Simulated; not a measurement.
# HgSi2Rh2, PBEsol: a self-consistent calculation at fixed positions

Program: an electronic-structure code (development build), plane waves with its own PAW datasets. The cell is a known structure type with other elements put in, then strained and with its atoms displaced. It was generated, and needn't be a real material.

## Input

Lengths are in Å, energies in eV and positions fractional. Keys for the starting density, mixing and convergence are left out.

```yaml
crystal:
  lattice:
    - [-0.005721, 3.87015, 0.006614]
    - [3.85343, -0.005721, 0.006301]
    - [1.916017, 1.923988, -4.790759]
  atoms:
    - { symbol: Hg, position: [0.991617, 0.009522, 0.985498] }
    - { symbol: Si, position: [0.374668, 0.340611, 0.2442] }
    - { symbol: Si, position: [0.600305, 0.599019, 0.762418] }
    - { symbol: Rh, position: [0.73541, 0.25821, 0.50278] }
    - { symbol: Rh, position: [0.257025, 0.79871, 0.494114] }
kpoints:
  mp_grid: { grid: [5, 5, 4], shift: [0.5, 0.5, 0.5] }
magnetization:
  spin_polarized: false
scf:
  occupations: { method: fermi_dirac }
  lower_state_search: "off"
hamiltonian:
  pseudopotentials: { kind: paw }
  xc: pbesol
basis:
  ecutwfc: 420
```

## Result

- Free energy: -27589.1562 eV per cell, -5517.8312 eV per atom (its zero depends on the PAW datasets)
- Energy extrapolated to zero smearing: -27589.1227 eV per cell
- Valence electrons: 62
- k-points at the start of the run: 50
- Spin: not polarised

Electrons near each atom are the smooth valence density's integral over a sphere (radii in Å: Hg 1.40, Si 1.40, Rh 1.40). The spheres may overlap, only waves up to 11 Å⁻¹ are summed, and the values aren't ionic charges.

| Atom | Electrons |
|---|---|
| Hg 1 | 18.64 |
| Si 2 | 4.66 |
| Si 3 | 4.26 |
| Rh 4 | 16.91 |
| Rh 5 | 16.99 |

Long-wave Fourier components of the smooth valence density, as its integral over the cell times exp(-iG·r), in electrons:

| h k l | d, Å | Re | Im |
|---|---|---|---|
| 0 0 1 | 4.797 | -11.5 | 1.19 |
| 1 0 0 | 3.593 | 10.0 | 0.51 |
| 1 0 1 | 3.585 | 12.8 | 1.94 |
| 0 1 0 | 3.580 | 15.0 | -1.83 |
| 0 1 1 | 3.572 | 9.27 | 0.43 |
| 1 -1 0 | 2.735 | -6.29 | -2.93 |
| 1 1 1 | 2.727 | -6.23 | 4.25 |
| 1 0 -1 | 2.470 | 12.7 | -0.30 |
| 0 1 -1 | 2.465 | 8.15 | -0.86 |
| 1 0 2 | 2.461 | 10.5 | 2.40 |
| 0 1 2 | 2.457 | 12.1 | 1.18 |
| 0 0 2 | 2.399 | 26.0 | 2.19 |
| 1 -1 -1 | 2.376 | 26.6 | 3.49 |
| 1 -1 1 | 2.376 | 26.0 | 5.61 |

This state isn't known to be the ground state.
